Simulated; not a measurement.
# F6Cs2CrLi, PBEsol +U: a self-consistent calculation at fixed positions

Program: an electronic-structure code (development build), plane waves with its own PAW datasets. The cell is a known structure type with other elements put in, at an estimated volume. It was generated, and needn't be a real material.

## Input

Lengths are in Å, energies in eV and positions fractional. Keys for the starting density, mixing and convergence are left out.

```yaml
crystal:
  lattice:
    - [0.0, 5.91396101, 0.0]
    - [5.91396101, 0.0, 0.0]
    - [2.95698, 2.95698, -4.33507024]
  atoms:
    - { symbol: F, position: [0.218, 0.218, 0.564] }
    - { symbol: F, position: [0.782, 0.782, 0.436] }
    - { symbol: F, position: [0.21, 0.21, 0.0] }
    - { symbol: F, position: [0.21, 0.79, 0.0] }
    - { symbol: F, position: [0.79, 0.79, 0.0] }
    - { symbol: F, position: [0.79, 0.21, 0.0] }
    - { symbol: Cs, position: [0.25, 0.75, 0.5] }
    - { symbol: Cs, position: [0.75, 0.25, 0.5] }
    - { symbol: Cr, position: [0.0, 0.0, 0.0], spin: 3.0 }
    - { symbol: Li, position: [0.5, 0.5, 0.0] }
kpoints:
  mp_grid: { grid: [4, 4, 4], shift: [0.0, 0.0, 0.0] }
magnetization:
  spin_polarized: true
scf:
  occupations: { method: fermi_dirac }
  lower_state_search: "off"
hamiltonian:
  pseudopotentials: { kind: paw }
  xc: pbesol
  hubbard:
    projectors: all-electron-ortho-atomic
    sites: [{ species: Cr, l: d, u_eff: 2.18 }]
basis:
  ecutwfc: 420
```

## Result

- Free energy: -19535.0322 eV per cell, -1953.5032 eV per atom (its zero depends on the PAW datasets)
- Energy extrapolated to zero smearing: -19535.0322 eV per cell
- Valence electrons: 77
- k-points at the start of the run: 36 (the crystal's symmetry wasn't imposed)
- Spin: collinear
- Total spin moment of the cell: about 3.0 μB

Electrons near each atom are the smooth valence density's integral over a sphere (radii in Å: F 0.96, Cs 1.40, Cr 1.40, Li 1.40). The spheres may overlap, only waves up to 11 Å⁻¹ are summed, and the values aren't ionic charges. The spin moments are the program's own, from other spheres that don't overlap.

| Atom | Electrons | Spin moment, μB |
|---|---|---|
| F 1 | 6.73 | 0.01 |
| F 2 | 6.73 | 0.01 |
| F 3 | 6.78 | 0.03 |
| F 4 | 6.78 | 0.03 |
| F 5 | 6.78 | 0.03 |
| F 6 | 6.78 | 0.03 |
| Cs 7 | 6.73 | 0.00 |
| Cs 8 | 6.73 | 0.00 |
| Cr 9 | 16.02 | 2.17 |
| Li 10 | 2.29 | 0.00 |

Eigenvalues of the Hubbard occupation matrices (spin up; spin down):

- Cr 9 3d: 0.26 0.28 0.97 0.98 0.98; 0.12 0.12 0.13 0.21 0.24

Long-wave Fourier components of the smooth valence density, as the integral over the cell of the density times exp(-iG·r), in electrons:

| h k l | d, Å | Re | Im |
|---|---|---|---|
| 0 1 0 | 4.886 | 18.4 | 0.00 |
| 1 0 0 | 4.886 | 18.4 | 0.00 |
| 0 1 1 | 4.886 | 18.4 | 0.00 |
| 1 0 1 | 4.886 | 18.4 | 0.00 |
| 0 0 1 | 4.335 | 16.4 | 0.00 |
| 1 -1 0 | 4.182 | 17.1 | 0.00 |
| 1 1 1 | 4.182 | 17.1 | 0.00 |
| 1 1 0 | 3.010 | 8.25 | 0.00 |
| 1 -1 1 | 3.010 | 8.25 | 0.00 |
| 1 -1 -1 | 3.010 | 8.25 | 0.00 |
| 1 1 2 | 3.010 | 8.25 | 0.00 |
| 0 2 1 | 2.957 | 8.48 | 0.00 |
| 2 0 1 | 2.957 | 8.48 | 0.00 |
| 0 1 -1 | 2.597 | 6.03 | 0.00 |

This state isn't known to be the ground state.
